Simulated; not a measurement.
# GeFeO3, a composed functional: a self-consistent calculation at fixed positions

Program: an electronic-structure code (development build), plane waves with its own PAW datasets. The cell is a known structure type with other elements put in, at an estimated volume. It was generated, and needn't be a real material.

## Input

Lengths are in Å, energies in eV and positions fractional. Keys for the starting density, mixing and convergence are left out.

```yaml
crystal:
  lattice:
    - [3.48368507, 0.0, 0.0]
    - [0.0, 3.48368507, 0.0]
    - [0.0, 0.0, 4.28309221]
  atoms:
    - { symbol: Ge, position: [0.0, 0.0, 0.0] }
    - { symbol: Fe, position: [0.5, 0.5, 0.5668], spin: 4.0 }
    - { symbol: O, position: [0.5, 0.5, 0.2102] }
    - { symbol: O, position: [0.5, 0.0, 0.6889] }
    - { symbol: O, position: [0.0, 0.5, 0.6889] }
kpoints:
  mp_grid: { grid: [5, 5, 4], shift: [0, 0, 0] }
magnetization:
  spin_polarized: true
scf:
  occupations: { method: fermi_dirac }
hamiltonian:
  pseudopotentials: { kind: paw }
  xc:
    exchange: pbe
    correlation: pbe
    exx: { coeff: 0.245, omega: 0.118 }
basis:
  ecutwfc: 420
```

## Result

- Free energy: -10472.7125 eV per cell, -2094.5425 eV per atom (its zero depends on the PAW datasets)
- Energy extrapolated to zero smearing: -10472.7123 eV per cell
- Valence electrons: 48
- k-points at the start of the run: 18
- Spin: collinear
- Total spin moment of the cell: about 2.0 μB

Electrons near each atom are the smooth valence density's integral over a sphere (radii in Å: Ge 1.40, Fe 1.40, O 0.95). The spheres may overlap, only waves up to 11 Å⁻¹ are summed, and the values aren't ionic charges. The spin moments are the program's own, from other spheres that don't overlap.

| Atom | Electrons | Spin moment, μB |
|---|---|---|
| Ge 1 | 12.70 | 0.01 |
| Fe 2 | 18.52 | 1.34 |
| O 3 | 5.88 | 0.26 |
| O 4 | 5.83 | 0.00 |
| O 5 | 5.83 | 0.00 |

Long-wave Fourier components of the smooth valence density, as the integral over the cell of the density times exp(-iG·r), in electrons:

| h k l | d, Å | Re | Im |
|---|---|---|---|
| 0 0 1 | 4.283 | -3.47 | 9.88 |
| 0 1 0 | 3.484 | -6.52 | 0.00 |
| 1 0 0 | 3.484 | -6.52 | 0.00 |
| 0 1 1 | 2.703 | 17.7 | -0.31 |
| 0 1 -1 | 2.703 | 17.7 | 0.31 |
| 1 0 1 | 2.703 | 17.7 | -0.31 |
| 1 0 -1 | 2.703 | 17.7 | 0.31 |
| 1 1 0 | 2.463 | 14.5 | 0.00 |
| 1 -1 0 | 2.463 | 14.5 | 0.00 |
| 0 0 2 | 2.142 | 5.90 | -13.0 |
| 1 1 1 | 2.135 | 2.86 | -5.85 |
| 1 1 -1 | 2.135 | 2.86 | 5.85 |
| 1 -1 1 | 2.135 | 2.86 | -5.85 |
| 1 -1 -1 | 2.135 | 2.86 | 5.85 |

This state isn't known to be the ground state. A hybrid can settle in a wrong state on a partly filled d or f shell, so these values are doubtful.
